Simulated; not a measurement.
# Pt, PBE with spin-orbit coupling: a self-consistent calculation at fixed positions

Program: an electronic-structure code (development build), plane waves with its own PAW datasets. The cell is a known structure type with other elements put in, at an estimated volume. It was generated, and needn't be a real material.

## Input

Lengths are in Å, energies in eV and positions fractional. Keys for the starting density, mixing and convergence are left out.

```yaml
crystal:
  lattice:
    - [0.0, 1.982631, 1.982631]
    - [1.982631, 0.0, 1.982631]
    - [1.982631, 1.982631, 0.0]
  atoms:
    - { symbol: Pt, position: [0.0, 0.0, 0.0] }
kpoints:
  mp_grid: { grid: [8, 8, 8], shift: [0.0, 0.0, 0.0] }
magnetization:
  noncollinear: true
  spin_orbit: true
scf:
  occupations: { method: fermi_dirac }
hamiltonian:
  pseudopotentials: { kind: paw_fr }
  xc: pbe
basis:
  ecutwfc: 420
```

## Result

- Free energy: -12557.6659 eV per cell, -12557.6659 eV per atom (its zero depends on the PAW datasets)
- Energy extrapolated to zero smearing: -12557.6353 eV per cell
- Valence electrons: 18
- k-points at the start of the run: 29
- Spin: spinor wavefunctions, with every site's spin moment under 0.01 μB

Electrons near each atom are the smooth valence density's integral over a sphere (radii in Å: Pt 1.40). The spheres may overlap, only waves up to 11 Å⁻¹ are summed, and the values aren't ionic charges.

| Atom | Electrons |
|---|---|
| Pt 1 | 17.00 |

Long-wave Fourier components of the smooth valence density, as its integral over the cell times exp(-iG·r), in electrons:

| h k l | d, Å | Re | Im |
|---|---|---|---|
| 0 1 0 | 2.289 | 7.86 | 0.00 |
| 1 0 0 | 2.289 | 7.86 | 0.00 |
| 0 0 1 | 2.289 | 7.86 | 0.00 |
| 1 1 1 | 2.289 | 7.86 | 0.00 |
| 1 1 0 | 1.983 | 6.26 | 0.00 |
| 0 1 1 | 1.983 | 6.26 | 0.00 |
| 1 0 1 | 1.983 | 6.26 | 0.00 |
| 1 -1 0 | 1.402 | 2.73 | 0.00 |
| 0 1 -1 | 1.402 | 2.73 | 0.00 |
| 1 0 -1 | 1.402 | 2.73 | 0.00 |
| 1 2 1 | 1.402 | 2.73 | 0.00 |
| 2 1 1 | 1.402 | 2.73 | 0.00 |
| 1 1 2 | 1.402 | 2.73 | 0.00 |
| 0 2 1 | 1.196 | 1.46 | 0.00 |

This state isn't known to be the ground state.
